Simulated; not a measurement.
# Mo2S3Se, a composed functional: a self-consistent calculation at fixed positions

Program: an electronic-structure code (development build), plane waves with its own PAW datasets. The cell is a crystal's, with a point defect. It was generated, and needn't be a real material.

## Input

Lengths are in Å, energies in eV and positions fractional. Keys for the starting density, mixing and convergence are left out.

```yaml
crystal:
  lattice:
    - [4.841189, 2.770266, 0.021122]
    - [-1.634726, 2.806632, -0.026955]
    - [1.660514, 0.889854, 6.376184]
  atoms:
    - { symbol: Mo, position: [0.018623, 0.99984, 0.009107] }
    - { symbol: Mo, position: [0.524436, 0.508849, 0.986806] }
    - { symbol: S, position: [0.251104, 0.461607, 0.740474] }
    - { symbol: S, position: [0.763284, 0.006742, 0.743979] }
    - { symbol: S, position: [0.070856, 0.466045, 0.255095] }
    - { symbol: Se, position: [0.577746, 0.010469, 0.247687] }
kpoints:
  mp_grid: { grid: [4, 6, 3], shift: [0.0, 0.5, 0.0] }
magnetization:
  spin_polarized: false
scf:
  occupations: { method: fermi_dirac, width: 0.0337 }
  lower_state_search: "off"
hamiltonian:
  pseudopotentials: { kind: paw }
  xc: { exchange: r2scan, correlation: pbe }
basis:
  ecutwfc: 500
```

## Result

- Free energy: -18134.1764 eV per cell, -3022.3627 eV per atom (its zero depends on the PAW datasets)
- Energy extrapolated to zero smearing: -18134.1764 eV per cell
- Valence electrons: 62
- k-points at the start of the run: 36
- Spin: not polarised

Electrons near each atom are the smooth valence density's integral over a sphere (radii in Å: Mo 1.40, S 1.32, Se 1.40). The spheres may overlap, only waves up to 11 Å⁻¹ are summed, and the values aren't ionic charges.

| Atom | Electrons |
|---|---|
| Mo 1 | 12.75 |
| Mo 2 | 12.76 |
| S 3 | 5.37 |
| S 4 | 5.44 |
| S 5 | 5.47 |
| Se 6 | 15.30 |

Long-wave Fourier components of the smooth valence density, as its integral over the cell times exp(-iG·r), in electrons:

| h k l | d, Å | Re | Im |
|---|---|---|---|
| 0 0 1 | 6.368 | 23.5 | -9.18 |
| 1 0 0 | 5.343 | -7.73 | 4.94 |
| 1 0 1 | 4.832 | 4.03 | 7.50 |
| 1 0 -1 | 3.615 | -4.27 | -6.05 |
| 0 1 0 | 3.248 | 8.61 | -1.74 |
| 0 0 2 | 3.184 | -3.70 | -0.33 |
| 1 0 2 | 3.163 | 7.06 | -5.55 |
| 0 1 -1 | 2.913 | 0.87 | 9.64 |
| 0 1 1 | 2.874 | -0.27 | -8.73 |
| 1 -1 0 | 2.779 | 3.43 | 8.61 |
| 1 1 0 | 2.772 | 2.60 | 8.14 |
| 2 0 1 | 2.762 | 3.09 | -15.3 |
| 1 -1 1 | 2.714 | 14.7 | 10.1 |
| 1 1 1 | 2.677 | 14.9 | 8.22 |

This state isn't known to be the ground state.
